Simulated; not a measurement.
# B2Co3Hf, r2SCAN: a self-consistent calculation at fixed positions

Program: an electronic-structure code (development build), plane waves with its own PAW datasets. The cell is a crystal's, with a point defect. It was generated, and needn't be a real material.

## Input

Lengths are in Å, energies in eV and positions fractional. Keys for the starting density, mixing and convergence are left out.

```yaml
crystal:
  lattice:
    - [2.426774, 4.203455, -0.011702]
    - [-2.430544, 4.205632, -0.020672]
    - [0.005627, -0.011725, 3.018363]
  atoms:
    - { symbol: B, position: [0.344656, 0.321096, 0.023308] }
    - { symbol: Co, position: [0.662306, 0.6647, 0.992949] }
    - { symbol: Co, position: [0.510089, 0.495919, 0.518846] }
    - { symbol: Co, position: [0.491243, 0.019625, 0.500852] }
    - { symbol: B, position: [0.001939, 0.497849, 0.508065] }
    - { symbol: Hf, position: [0.013894, 0.997142, 0.990792] }
kpoints:
  mp_grid: { grid: [4, 4, 6], shift: [0.0, 0.0, 0.0] }
magnetization:
  spin_polarized: false
scf:
  occupations: { method: tetrahedron }
  lower_state_search: "off"
hamiltonian:
  pseudopotentials: { kind: paw }
  xc: r2scan
basis:
  ecutwfc: 500
```

## Result

- Free energy: -31439.1754 eV per cell, -5239.8626 eV per atom (its zero depends on the PAW datasets)
- Valence electrons: 83
- k-points at the start of the run: 52
- Spin: not polarised

Electrons near each atom are the smooth valence density's integral over a sphere (radii in Å: B 1.15, Co 1.39, Hf 1.40). The spheres may overlap, only waves up to 11 Å⁻¹ are summed, and the values aren't ionic charges.

| Atom | Electrons |
|---|---|
| B 1 | 3.12 |
| Co 2 | 18.32 |
| Co 3 | 18.01 |
| Co 4 | 17.88 |
| B 5 | 2.77 |
| Hf 6 | 23.93 |

Long-wave Fourier components of the smooth valence density, as its integral over the cell times exp(-iG·r), in electrons:

| h k l | d, Å | Re | Im |
|---|---|---|---|
| 0 1 0 | 4.208 | 10.4 | 8.81 |
| 1 1 0 | 4.204 | 11.0 | -12.1 |
| 1 0 0 | 4.204 | -15.0 | 8.96 |
| 0 0 1 | 3.018 | 4.82 | 3.00 |
| 1 1 -1 | 2.461 | 9.42 | -12.5 |
| 0 1 -1 | 2.461 | 10.2 | 11.5 |
| 1 0 -1 | 2.453 | 30.4 | 8.10 |
| 1 0 1 | 2.451 | 29.2 | 6.80 |
| 0 1 1 | 2.444 | 9.03 | 10.1 |
| 1 1 1 | 2.443 | 10.7 | -8.59 |
| 1 2 0 | 2.429 | 5.56 | 2.19 |
| 1 -1 0 | 2.429 | 25.9 | -4.60 |
| 2 1 0 | 2.427 | 25.7 | -0.72 |
| 0 2 0 | 2.104 | 27.9 | -9.88 |

This state isn't known to be the ground state.
